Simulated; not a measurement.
# Ba8Co8S16, r2SCAN +U: a self-consistent calculation at fixed positions

Program: an electronic-structure code (development build), plane waves with its own PAW datasets. The cell is strained, with displaced atoms. It was generated, and needn't be a real material.

## Input

Lengths are in Å, energies in eV and positions fractional. Keys for the starting density, mixing and convergence are left out.

```yaml
crystal:
  lattice:
    - [8.960828, -0.029709, 0.025364]
    - [-0.029709, 9.000939, -0.059206]
    - [4.505239, -0.072803, 8.856768]
  atoms:
    - { symbol: Ba, position: [0.280303, 0.122027, 0.694698] }
    - { symbol: Ba, position: [0.274109, 0.62503, 0.695663] }
    - { symbol: Ba, position: [0.776374, 0.128425, 0.693527] }
    - { symbol: Ba, position: [0.779912, 0.61937, 0.69701] }
    - { symbol: Ba, position: [0.223374, 0.371605, 0.301059] }
    - { symbol: Ba, position: [0.222392, 0.873425, 0.304123] }
    - { symbol: Ba, position: [0.72007, 0.374579, 0.304756] }
    - { symbol: Ba, position: [0.721045, 0.878252, 0.304161] }
    - { symbol: Co, position: [0.079441, 0.123507, 0.088894] }
    - { symbol: Co, position: [0.076396, 0.623482, 0.097531] }
    - { symbol: Co, position: [0.582509, 0.124673, 0.093075] }
    - { symbol: Co, position: [0.576941, 0.62752, 0.095601] }
    - { symbol: Co, position: [0.412965, 0.376011, 0.913936] }
    - { symbol: Co, position: [0.418902, 0.873906, 0.909653] }
    - { symbol: Co, position: [0.927296, 0.372181, 0.903039] }
    - { symbol: Co, position: [0.918924, 0.882247, 0.907652] }
    - { symbol: S, position: [0.450892, 0.125489, 0.353382] }
    - { symbol: S, position: [0.446587, 0.624919, 0.350687] }
    - { symbol: S, position: [0.950266, 0.123622, 0.346481] }
    - { symbol: S, position: [0.949828, 0.630185, 0.35228] }
    - { symbol: S, position: [0.047444, 0.372339, 0.649713] }
    - { symbol: S, position: [0.047773, 0.871336, 0.646287] }
    - { symbol: S, position: [0.551087, 0.372765, 0.647541] }
    - { symbol: S, position: [0.551284, 0.87119, 0.645879] }
    - { symbol: S, position: [0.373778, 0.122592, 0.999033] }
    - { symbol: S, position: [0.377027, 0.621601, 0.999772] }
    - { symbol: S, position: [0.875382, 0.118423, 0.001684] }
    - { symbol: S, position: [0.876619, 0.628716, 0.998909] }
    - { symbol: S, position: [0.127857, 0.372741, 0.000179] }
    - { symbol: S, position: [0.122298, 0.874475, 0.998113] }
    - { symbol: S, position: [0.625315, 0.373278, 0.003725] }
    - { symbol: S, position: [0.623613, 0.871747, 0.001685] }
kpoints:
  mp_grid: { grid: [3, 2, 2], shift: [0.0, 0.0, 0.0] }
magnetization:
  spin_polarized: false
scf:
  occupations: { method: fermi_dirac, width: 0.1173 }
  lower_state_search: "off"
hamiltonian:
  pseudopotentials: { kind: paw }
  xc: r2scan
  hubbard:
    projectors: atomic
    sites: [{ species: Co, l: d, u: 2.41, j: 0.62 }]
basis:
  ecutwfc: 500
```

## Result

- Free energy: -103292.4715 eV per cell, -3227.8897 eV per atom (its zero depends on the PAW datasets)
- Energy extrapolated to zero smearing: -103291.9777 eV per cell
- Valence electrons: 312
- k-points at the start of the run: 8
- Spin: not polarised

Electrons near each atom are the smooth valence density's integral over a sphere (radii in Å: Ba 1.40, Co 1.39, S 1.32). The spheres may overlap, only waves up to 11 Å⁻¹ are summed, and the values aren't ionic charges.

| Atom | Electrons |
|---|---|
| Ba 1 | 7.36 |
| Ba 2 | 7.36 |
| Ba 3 | 7.36 |
| Ba 4 | 7.36 |
| Ba 5 | 7.36 |
| Ba 6 | 7.36 |
| Ba 7 | 7.36 |
| Ba 8 | 7.37 |
| Co 9 | 16.74 |
| Co 10 | 16.66 |
| Co 11 | 16.66 |
| Co 12 | 16.72 |
| Co 13 | 16.70 |
| Co 14 | 16.64 |
| Co 15 | 16.64 |
| Co 16 | 16.75 |
| S 17 | 5.39 |
| S 18 | 5.40 |
| S 19 | 5.40 |
| S 20 | 5.40 |
| S 21 | 5.41 |
| S 22 | 5.38 |
| S 23 | 5.37 |
| S 24 | 5.37 |
| S 25 | 5.40 |
| S 26 | 5.41 |
| S 27 | 5.44 |
| S 28 | 5.38 |
| S 29 | 5.42 |
| S 30 | 5.40 |
| S 31 | 5.39 |
| S 32 | 5.41 |

Eigenvalues of the Hubbard occupation matrices (for one spin):

- Co 9 3d: 0.51 0.69 0.94 0.94 0.98
- Co 10 3d: 0.50 0.69 0.94 0.94 0.98
- Co 11 3d: 0.50 0.68 0.94 0.95 0.98
- Co 12 3d: 0.51 0.69 0.93 0.94 0.98
- Co 13 3d: 0.50 0.69 0.94 0.95 0.98
- Co 14 3d: 0.50 0.68 0.94 0.95 0.98
- Co 15 3d: 0.50 0.68 0.94 0.94 0.98
- Co 16 3d: 0.51 0.70 0.93 0.94 0.98

Long-wave Fourier components of the smooth valence density, as the integral over the cell of the density times exp(-iG·r), in electrons:

| h k l | d, Å | Re | Im |
|---|---|---|---|
| 0 1 0 | 9.000 | 1.08 | -0.38 |
| 0 0 1 | 8.843 | 103 | -1.16 |
| 1 0 1 | 8.011 | 0.80 | 0.34 |
| 1 0 0 | 7.975 | 0.82 | -0.92 |
| 0 1 -1 | 6.350 | 0.00 | -0.82 |
| 0 1 1 | 6.267 | 1.97 | -0.37 |
| 1 -1 1 | 6.019 | 1.70 | 2.26 |
| 1 1 0 | 5.969 | 0.09 | 0.69 |
| 1 -1 0 | 5.969 | 0.50 | 2.35 |
| 1 1 1 | 5.949 | 1.44 | -0.38 |
| 1 0 2 | 4.938 | -0.28 | -0.12 |
| 1 0 -1 | 4.913 | 0.05 | -2.98 |
| 0 2 0 | 4.500 | 0.32 | -0.01 |
| 2 0 1 | 4.480 | -2.22 | 0.00 |

This state isn't known to be the ground state. Spin polarisation was switched off, and a magnetic state may lie much lower.
